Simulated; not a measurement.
# Yb2Cu2Si2, r2SCAN: a self-consistent calculation at fixed positions

Program: an electronic-structure code (development build), plane waves with its own PAW datasets. The cell matches entry 1542221 of the Crystallography Open Database, at 1.026 times its volume per atom.

## Input

Lengths are in Å, energies in eV and positions fractional. Keys for the starting density, mixing and convergence are left out.

```yaml
crystal:
  lattice:
    - [4.16480052, 0.0, 0.0]
    - [-2.08240026, 3.6068181, 0.0]
    - [0.0, 0.0, 7.21024788]
  atoms:
    - { symbol: Yb, position: [0.0, 0.0, 0.0], spin: 1.0 }
    - { symbol: Yb, position: [0.0, 0.0, 0.5], spin: 1.0 }
    - { symbol: Cu, position: [0.3333, 0.6667, 0.25], spin: 1.0 }
    - { symbol: Cu, position: [0.6666, 0.3333, 0.75], spin: 1.0 }
    - { symbol: Si, position: [0.3333, 0.6667, 0.75] }
    - { symbol: Si, position: [0.6666, 0.3333, 0.25] }
kpoints:
  mp_grid: { grid: [5, 5, 3], shift: [0.0, 0.0, 0.0] }
magnetization:
  spin_polarized: true
scf:
  occupations: { method: fermi_dirac }
hamiltonian:
  pseudopotentials: { kind: paw }
  xc: r2scan
basis:
  ecutwfc: 500
```

## Result

- Free energy: -42155.6974 eV per cell, -7025.9496 eV per atom (its zero depends on the PAW datasets)
- Energy extrapolated to zero smearing: -42155.5440 eV per cell
- Valence electrons: 94
- k-points at the start of the run: 18
- Spin: collinear
- Total spin moment of the cell: about 0.9 μB

Electrons near each atom are the smooth valence density's integral over a sphere (radii in Å: Yb 1.40, Cu 1.40, Si 1.40). The spheres may overlap, only waves up to 11 Å⁻¹ are summed, and the values aren't ionic charges. The spin moments are the program's own, from other spheres that don't overlap.

| Atom | Electrons | Spin moment, μB |
|---|---|---|
| Yb 1 | 22.07 | 0.34 |
| Yb 2 | 22.07 | 0.34 |
| Cu 3 | 18.80 | 0.02 |
| Cu 4 | 18.80 | 0.02 |
| Si 5 | 3.46 | 0.03 |
| Si 6 | 3.46 | 0.03 |

Long-wave Fourier components of the smooth valence density, as its integral over the cell times exp(-iG·r), in electrons:

| h k l | d, Å | Re | Im |
|---|---|---|---|
| 1 0 0 | 3.607 | 18.7 | -0.01 |
| 1 -1 0 | 3.607 | 18.7 | -0.01 |
| 0 1 0 | 3.607 | 18.7 | 0.00 |
| 0 0 2 | 3.605 | 1.37 | 0.00 |
| 1 0 1 | 3.226 | -23.7 | -0.01 |
| 1 0 -1 | 3.226 | 23.7 | 0.01 |
| 1 -1 1 | 3.226 | 23.7 | 0.01 |
| 1 -1 -1 | 3.226 | -23.7 | -0.01 |
| 0 1 1 | 3.226 | 23.7 | 0.00 |
| 0 1 -1 | 3.226 | -23.7 | 0.00 |
| 1 0 2 | 2.550 | 43.4 | 0.00 |
| 1 0 -2 | 2.550 | 43.4 | 0.00 |
| 1 -1 2 | 2.550 | 43.4 | 0.00 |
| 1 -1 -2 | 2.550 | 43.4 | 0.00 |

This state isn't known to be the ground state.
